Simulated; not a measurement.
# Se8Cr4K4S, PBE: a self-consistent calculation at fixed positions

Program: an electronic-structure code (development build), plane waves with its own PAW datasets. The cell is a crystal's, with a point defect. It was generated, and needn't be a real material.

## Input

Lengths are in Å, energies in eV and positions fractional. Keys for the starting density, mixing and convergence are left out.

```yaml
crystal:
  lattice:
    - [0.026974, 7.783778, -0.01074]
    - [6.741339, -3.868526, 0.002632]
    - [-1.127857, -1.939389, -7.633459]
  atoms:
    - { symbol: Se, position: [0.476113, 0.367322, 0.179181] }
    - { symbol: Se, position: [0.478902, 0.866888, 0.177713] }
    - { symbol: Se, position: [0.97838, 0.376943, 0.183354] }
    - { symbol: Se, position: [0.974805, 0.856361, 0.188431] }
    - { symbol: Se, position: [0.027355, 0.144422, 0.813212] }
    - { symbol: Se, position: [0.030529, 0.643487, 0.820837] }
    - { symbol: Se, position: [0.530515, 0.123811, 0.823824] }
    - { symbol: Se, position: [0.529964, 0.648023, 0.824422] }
    - { symbol: Cr, position: [0.245512, 0.012017, 0.008159] }
    - { symbol: Cr, position: [0.234185, 0.492774, 0.002349] }
    - { symbol: Cr, position: [0.746937, 0.991294, 0.004992] }
    - { symbol: Cr, position: [0.749627, 0.485289, 0.998883] }
    - { symbol: K, position: [0.746807, 0.25317, 0.500314] }
    - { symbol: K, position: [0.751459, 0.748911, 0.506692] }
    - { symbol: K, position: [0.263887, 0.269637, 0.497199] }
    - { symbol: K, position: [0.241395, 0.74705, 0.493606] }
    - { symbol: S, position: [0.891443, 0.349625, 0.888269] }
kpoints:
  mp_grid: { grid: [3, 3, 3], shift: [0.5, 0.5, 0.0] }
magnetization:
  spin_polarized: false
scf:
  occupations: { method: fermi_dirac }
  lower_state_search: "off"
hamiltonian:
  pseudopotentials: { kind: paw }
  xc: pbe
basis:
  ecutwfc: 420
```

## Result

- Free energy: -64320.2984 eV per cell, -3783.5470 eV per atom (its zero depends on the PAW datasets)
- Energy extrapolated to zero smearing: -64319.8790 eV per cell
- Valence electrons: 226
- k-points at the start of the run: 14
- Spin: not polarised

Electrons near each atom are the smooth valence density's integral over a sphere (radii in Å: Se 1.40, Cr 1.40, K 1.40, S 1.32). The spheres may overlap, only waves up to 11 Å⁻¹ are summed, and the values aren't ionic charges.

| Atom | Electrons |
|---|---|
| Se 1 | 15.04 |
| Se 2 | 15.01 |
| Se 3 | 15.24 |
| Se 4 | 15.02 |
| Se 5 | 15.11 |
| Se 6 | 15.29 |
| Se 7 | 15.13 |
| Se 8 | 15.01 |
| Cr 9 | 13.03 |
| Cr 10 | 13.38 |
| Cr 11 | 13.16 |
| Cr 12 | 13.45 |
| K 13 | 7.88 |
| K 14 | 7.85 |
| K 15 | 7.84 |
| K 16 | 7.87 |
| S 17 | 6.12 |

Long-wave Fourier components of the smooth valence density, as its integral over the cell times exp(-iG·r), in electrons:

| h k l | d, Å | Re | Im |
|---|---|---|---|
| 0 0 1 | 7.637 | 74.7 | 1.59 |
| 0 1 0 | 6.683 | -4.01 | -3.27 |
| 1 -1 0 | 6.655 | -7.27 | 2.09 |
| 1 0 0 | 6.493 | 4.74 | 3.64 |
| 1 0 -1 | 5.817 | 5.16 | 0.14 |
| 0 1 -1 | 5.435 | -3.90 | -3.49 |
| 1 -1 -1 | 5.417 | -1.42 | 5.04 |
| 0 1 1 | 4.703 | 1.18 | -2.99 |
| 1 -1 1 | 4.695 | -8.52 | -1.15 |
| 1 0 1 | 4.377 | -1.03 | 4.10 |
| 1 -2 0 | 3.886 | 2.71 | -3.04 |
| 0 0 2 | 3.818 | 2.52 | 2.81 |
| 1 1 0 | 3.789 | -4.63 | -1.57 |
| 1 0 -2 | 3.788 | 0.35 | -2.45 |

This state isn't known to be the ground state.
